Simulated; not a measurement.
# Lu8Sc2Al2O2C2, r2SCAN: a self-consistent calculation at fixed positions

Program: an electronic-structure code (development build), plane waves with its own PAW datasets. The cell is a stack of two films. It was generated, and needn't be a real material.

## Input

Lengths are in Å, energies in eV and positions fractional. Keys for the starting density, mixing and convergence are left out.

```yaml
crystal:
  lattice:
    - [3.212731, 0.05302, 0.048795]
    - [1.560447, -2.785866, 0.062655]
    - [0.473617, -0.428788, 31.101878]
  atoms:
    - { symbol: Lu, position: [0.085001, 0.389013, 0.042848] }
    - { symbol: Lu, position: [0.744674, 0.053428, 0.124099] }
    - { symbol: Lu, position: [0.406557, 0.731124, 0.209289] }
    - { symbol: Lu, position: [0.057774, 0.412556, 0.292403] }
    - { symbol: Lu, position: [0.748762, 0.0526, 0.375442] }
    - { symbol: Lu, position: [0.411414, 0.718749, 0.460422] }
    - { symbol: Lu, position: [0.074518, 0.40608, 0.543523] }
    - { symbol: Lu, position: [0.737688, 0.067582, 0.622685] }
    - { symbol: Sc, position: [0.290358, 0.165119, 0.899321] }
    - { symbol: Sc, position: [0.944251, 0.843903, 0.737992] }
    - { symbol: Al, position: [0.952477, 0.838353, 0.967245] }
    - { symbol: Al, position: [0.622151, 0.499971, 0.829616] }
    - { symbol: O, position: [0.615356, 0.491018, 0.770247] }
    - { symbol: O, position: [0.286436, 0.152128, 0.707029] }
    - { symbol: C, position: [0.971088, 0.825938, 0.853857] }
    - { symbol: C, position: [0.63448, 0.498048, 0.946883] }
kpoints:
  mp_grid: { grid: [6, 6, 1], shift: [0.5, 0.0, 0.0] }
magnetization:
  spin_polarized: false
scf:
  occupations: { method: fermi_dirac }
  lower_state_search: "off"
hamiltonian:
  pseudopotentials: { kind: paw }
  xc: r2scan
basis:
  ecutwfc: 500
```

## Result

- Free energy: -124958.3151 eV per cell, -7809.8947 eV per atom (its zero depends on the PAW datasets)
- Energy extrapolated to zero smearing: -124958.1682 eV per cell
- Valence electrons: 248
- k-points at the start of the run: 18
- Spin: not polarised

Electrons near each atom are the smooth valence density's integral over a sphere (radii in Å: Lu 1.40, Sc 1.40, Al 1.40, O 0.95, C 1.06). The spheres may overlap, only waves up to 11 Å⁻¹ are summed, and the values aren't ionic charges.

| Atom | Electrons |
|---|---|
| Lu 1 | 23.13 |
| Lu 2 | 23.12 |
| Lu 3 | 23.10 |
| Lu 4 | 23.12 |
| Lu 5 | 23.10 |
| Lu 6 | 23.10 |
| Lu 7 | 23.16 |
| Lu 8 | 23.04 |
| Sc 9 | 9.94 |
| Sc 10 | 10.08 |
| Al 11 | 3.06 |
| Al 12 | 3.14 |
| O 13 | 5.85 |
| O 14 | 5.73 |
| C 15 | 4.02 |
| C 16 | 4.01 |

Long-wave Fourier components of the smooth valence density, as its integral over the cell times exp(-iG·r), in electrons:

| h k l | d, Å | Re | Im |
|---|---|---|---|
| 0 0 1 | 31.082 | -24.5 | -35.1 |
| 0 0 2 | 15.541 | 7.15 | -20.9 |
| 0 0 3 | 10.361 | -1.47 | -2.42 |
| 0 0 4 | 7.771 | -4.73 | -11.7 |
| 0 0 5 | 6.216 | -3.82 | -2.11 |
| 0 0 6 | 5.180 | -19.4 | -8.52 |
| 0 0 7 | 4.440 | -4.99 | -28.1 |
| 0 0 8 | 3.885 | 15.9 | -7.49 |
| 0 0 9 | 3.454 | -3.71 | 0.48 |
| 0 0 10 | 3.108 | -12.4 | -24.6 |
| 1 0 0 | 2.829 | 15.5 | 7.37 |
| 0 0 11 | 2.826 | 25.2 | -49.5 |
| 1 0 1 | 2.820 | 1.03 | -2.82 |
| 1 0 -1 | 2.814 | 8.25 | -9.43 |

This state isn't known to be the ground state.
